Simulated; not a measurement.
# Sc2Al2O2C2, r2SCAN: a self-consistent calculation at fixed positions

Program: an electronic-structure code (development build), plane waves with its own PAW datasets. The cell is strained, with displaced atoms. It was generated, and needn't be a real material.

## Input

Lengths are in Å, energies in eV and positions fractional. Keys for the starting density, mixing and convergence are left out.

```yaml
crystal:
  lattice:
    - [1.581079, 2.745604, 0.035223]
    - [-1.620161, 2.768168, 0.00382]
    - [0.10973, -1.768509, 9.701041]
  atoms:
    - { symbol: Sc, position: [0.040041, 0.999334, 0.001045] }
    - { symbol: Sc, position: [0.510741, 0.474589, 0.499835] }
    - { symbol: Al, position: [0.736553, 0.729115, 0.215277] }
    - { symbol: Al, position: [0.237022, 0.271134, 0.772177] }
    - { symbol: O, position: [0.184476, 0.193893, 0.605435] }
    - { symbol: O, position: [0.804596, 0.783748, 0.399547] }
    - { symbol: C, position: [0.593831, 0.666838, 0.856789] }
    - { symbol: C, position: [0.404151, 0.359634, 0.146076] }
kpoints:
  mp_grid: { grid: [7, 6, 2], shift: [0.0, 0.5, 0.0] }
magnetization:
  spin_polarized: false
scf:
  occupations: { method: fermi_dirac }
  lower_state_search: "off"
hamiltonian:
  pseudopotentials: { kind: paw }
  xc: r2scan
basis:
  ecutwfc: 500
```

## Result

- Free energy: -7011.6503 eV per cell, -876.4563 eV per atom (its zero depends on the PAW datasets)
- Energy extrapolated to zero smearing: -7011.6463 eV per cell
- Valence electrons: 48
- k-points at the start of the run: 42
- Spin: not polarised

Electrons near each atom are the smooth valence density's integral over a sphere (radii in Å: Sc 1.40, Al 1.40, O 0.95, C 1.06). The spheres may overlap, only waves up to 11 Å⁻¹ are summed, and the values aren't ionic charges.

| Atom | Electrons |
|---|---|
| Sc 1 | 10.07 |
| Sc 2 | 10.12 |
| Al 3 | 3.53 |
| Al 4 | 3.94 |
| O 5 | 5.96 |
| O 6 | 5.89 |
| C 7 | 4.05 |
| C 8 | 4.12 |

Long-wave Fourier components of the smooth valence density, as its integral over the cell times exp(-iG·r), in electrons:

| h k l | d, Å | Re | Im |
|---|---|---|---|
| 0 0 1 | 9.712 | -3.53 | 0.06 |
| 0 0 2 | 4.856 | 15.4 | -0.38 |
| 0 0 3 | 3.237 | -2.44 | -0.27 |
| 0 1 0 | 2.770 | -0.24 | -0.55 |
| 1 0 0 | 2.745 | -0.83 | -1.02 |
| 0 1 -1 | 2.741 | 5.51 | 0.30 |
| 1 1 -1 | 2.740 | -1.55 | -1.37 |
| 1 1 0 | 2.716 | 4.10 | -1.67 |
| 1 0 -1 | 2.691 | 3.17 | -2.21 |
| 1 0 1 | 2.594 | 9.45 | -1.66 |
| 0 1 1 | 2.593 | 10.1 | 1.47 |
| 1 1 -2 | 2.566 | 10.1 | -0.15 |
| 0 1 -2 | 2.523 | 11.9 | -0.19 |
| 1 1 1 | 2.506 | 11.0 | -1.44 |

This state isn't known to be the ground state.
